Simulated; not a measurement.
# Si4S4Hf4, a composed functional: a self-consistent calculation at fixed positions

Program: an electronic-structure code (development build), plane waves with its own PAW datasets. The cell is a known structure type with other elements put in, at an estimated volume, with no exact symmetry. It was generated, and needn't be a real material.

## Input

Lengths are in Å, energies in eV and positions fractional. Keys for the starting density, mixing and convergence are left out.

```yaml
crystal:
  lattice:
    - [6.86201711, -0.04176158, -0.04924348]
    - [-0.02088129, 3.5609465, -0.02337327]
    - [3.37505104, -0.0740012, 7.80300798]
  atoms:
    - { symbol: Si, position: [0.998734, 0.992131, 0.005185] }
    - { symbol: Si, position: [0.500376, 0.006274, 0.999363] }
    - { symbol: Si, position: [0.251528, 0.500472, 0.003163] }
    - { symbol: Si, position: [0.753279, 0.486026, 0.996542] }
    - { symbol: S, position: [0.191467, 0.510493, 0.615679] }
    - { symbol: S, position: [0.697116, 0.495078, 0.616689] }
    - { symbol: S, position: [0.054363, 0.010054, 0.389398] }
    - { symbol: S, position: [0.553265, 0.009804, 0.37628] }
    - { symbol: Hf, position: [0.362328, 0.501536, 0.274135] }
    - { symbol: Hf, position: [0.859092, 0.48881, 0.27132] }
    - { symbol: Hf, position: [0.379221, 0.988512, 0.732004] }
    - { symbol: Hf, position: [0.88275, 0.996804, 0.73666] }
kpoints:
  mp_grid: { grid: [3, 5, 3], shift: [0.0, 0.0, 0.5] }
magnetization:
  spin_polarized: false
scf:
  occupations: { method: fermi_dirac }
  lower_state_search: "off"
hamiltonian:
  pseudopotentials: { kind: paw }
  xc: { exchange: rpw86, correlation: lda }
basis:
  ecutwfc: 420
```

## Result

- Free energy: -69895.0816 eV per cell, -5824.5901 eV per atom (its zero depends on the PAW datasets)
- Energy extrapolated to zero smearing: -69895.0360 eV per cell
- Valence electrons: 144
- k-points at the start of the run: 23
- Spin: not polarised

Electrons near each atom are the smooth valence density's integral over a sphere (radii in Å: Si 1.40, S 1.32, Hf 1.40). The spheres may overlap, only waves up to 11 Å⁻¹ are summed, and the values aren't ionic charges.

| Atom | Electrons |
|---|---|
| Si 1 | 3.86 |
| Si 2 | 3.86 |
| Si 3 | 3.84 |
| Si 4 | 3.87 |
| S 5 | 5.68 |
| S 6 | 5.65 |
| S 7 | 5.65 |
| S 8 | 5.70 |
| Hf 9 | 24.16 |
| Hf 10 | 24.13 |
| Hf 11 | 24.11 |
| Hf 12 | 24.17 |

Long-wave Fourier components of the smooth valence density, as the integral over the cell of the density times exp(-iG·r), in electrons:

| h k l | d, Å | Re | Im |
|---|---|---|---|
| 0 0 1 | 7.827 | -14.0 | 0.13 |
| 1 0 0 | 6.318 | 0.19 | -0.01 |
| 1 0 1 | 6.251 | 0.98 | 1.90 |
| 1 0 -1 | 4.182 | -0.11 | -0.11 |
| 1 0 2 | 4.125 | -0.15 | -0.56 |
| 0 0 2 | 3.913 | -68.7 | 3.35 |
| 0 1 0 | 3.561 | 0.00 | 0.16 |
| 0 1 -1 | 3.257 | 4.79 | -64.4 |
| 0 1 1 | 3.225 | -1.47 | 64.2 |
| 2 0 0 | 3.159 | -3.64 | 63.9 |
| 2 0 2 | 3.125 | 0.40 | -62.8 |
| 1 -1 1 | 3.116 | 0.74 | 0.42 |
| 1 -1 0 | 3.109 | -1.63 | 0.88 |
| 1 1 0 | 3.094 | 2.64 | -1.85 |

This state isn't known to be the ground state.
